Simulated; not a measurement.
# F4Cl12, PBE: a self-consistent calculation at fixed positions

Program: an electronic-structure code (development build), plane waves with its own PAW datasets. The cell is a known structure type with other elements put in, then strained and with its atoms displaced. It was generated, and needn't be a real material.

## Input

Lengths are in Å, energies in eV and positions fractional. Keys for the starting density, mixing and convergence are left out.

```yaml
crystal:
  lattice:
    - [6.341055, -0.068088, 0.019029]
    - [-0.114413, 10.725705, -0.329268]
    - [-2.441413, -0.15001, 5.76423]
  atoms:
    - { symbol: F, position: [0.08797, 0.083358, 0.239928] }
    - { symbol: F, position: [0.926274, 0.594237, 0.28001] }
    - { symbol: F, position: [0.906249, 0.949651, 0.768099] }
    - { symbol: F, position: [0.046829, 0.409397, 0.771294] }
    - { symbol: Cl, position: [0.348145, 0.164644, 0.4845] }
    - { symbol: Cl, position: [0.63734, 0.66766, 0.980435] }
    - { symbol: Cl, position: [0.675782, 0.821991, 0.452906] }
    - { symbol: Cl, position: [0.322831, 0.333582, 0.010776] }
    - { symbol: Cl, position: [0.856946, 0.164931, 0.398835] }
    - { symbol: Cl, position: [0.1784, 0.666537, 0.063562] }
    - { symbol: Cl, position: [0.162935, 0.819678, 0.606767] }
    - { symbol: Cl, position: [0.837872, 0.349495, 0.904605] }
    - { symbol: Cl, position: [0.29434, 0.991804, 0.079553] }
    - { symbol: Cl, position: [0.721602, 0.504219, 0.449643] }
    - { symbol: Cl, position: [0.7198, 0.963113, 0.922986] }
    - { symbol: Cl, position: [0.266417, 0.489084, 0.585263] }
kpoints:
  mp_grid: { grid: [3, 2, 3], shift: [0.0, 0.5, 0.5] }
magnetization:
  spin_polarized: false
scf:
  occupations: { method: fermi_dirac, width: 0.0555 }
  lower_state_search: "off"
hamiltonian:
  pseudopotentials: { kind: paw }
  xc: pbe
basis:
  ecutwfc: 420
```

## Result

- Free energy: -16166.1599 eV per cell, -1010.3850 eV per atom (its zero depends on the PAW datasets)
- Energy extrapolated to zero smearing: -16166.0693 eV per cell
- Valence electrons: 112
- k-points at the start of the run: 9
- Spin: not polarised

Electrons near each atom are the smooth valence density's integral over a sphere (radii in Å: F 0.96, Cl 1.28). The spheres may overlap, only waves up to 11 Å⁻¹ are summed, and the values aren't ionic charges.

| Atom | Electrons |
|---|---|
| F 1 | 6.49 |
| F 2 | 6.42 |
| F 3 | 6.54 |
| F 4 | 6.50 |
| Cl 5 | 5.92 |
| Cl 6 | 5.82 |
| Cl 7 | 5.85 |
| Cl 8 | 5.91 |
| Cl 9 | 5.92 |
| Cl 10 | 5.85 |
| Cl 11 | 5.86 |
| Cl 12 | 5.96 |
| Cl 13 | 5.90 |
| Cl 14 | 5.85 |
| Cl 15 | 6.04 |
| Cl 16 | 5.87 |

Long-wave Fourier components of the smooth valence density, as its integral over the cell times exp(-iG·r), in electrons:

| h k l | d, Å | Re | Im |
|---|---|---|---|
| 0 1 0 | 10.709 | -0.56 | 1.45 |
| 1 0 0 | 5.842 | 18.6 | 0.13 |
| 0 0 1 | 5.763 | 1.54 | 0.21 |
| 0 2 0 | 5.354 | 12.5 | 0.90 |
| 1 0 -1 | 5.246 | 0.60 | -4.22 |
| 1 -1 0 | 5.225 | 6.12 | 2.48 |
| 0 1 -1 | 5.210 | 0.85 | 3.84 |
| 1 1 0 | 5.037 | -7.48 | -2.65 |
| 0 1 1 | 4.950 | 0.99 | -1.80 |
| 1 1 -1 | 4.742 | 10.9 | -3.36 |
| 1 -1 -1 | 4.681 | 12.0 | 6.41 |
| 0 2 -1 | 4.048 | 28.7 | 1.51 |
| 1 -2 0 | 4.036 | 10.1 | 2.55 |
| 1 2 0 | 3.865 | 5.53 | 1.67 |

This state isn't known to be the ground state.
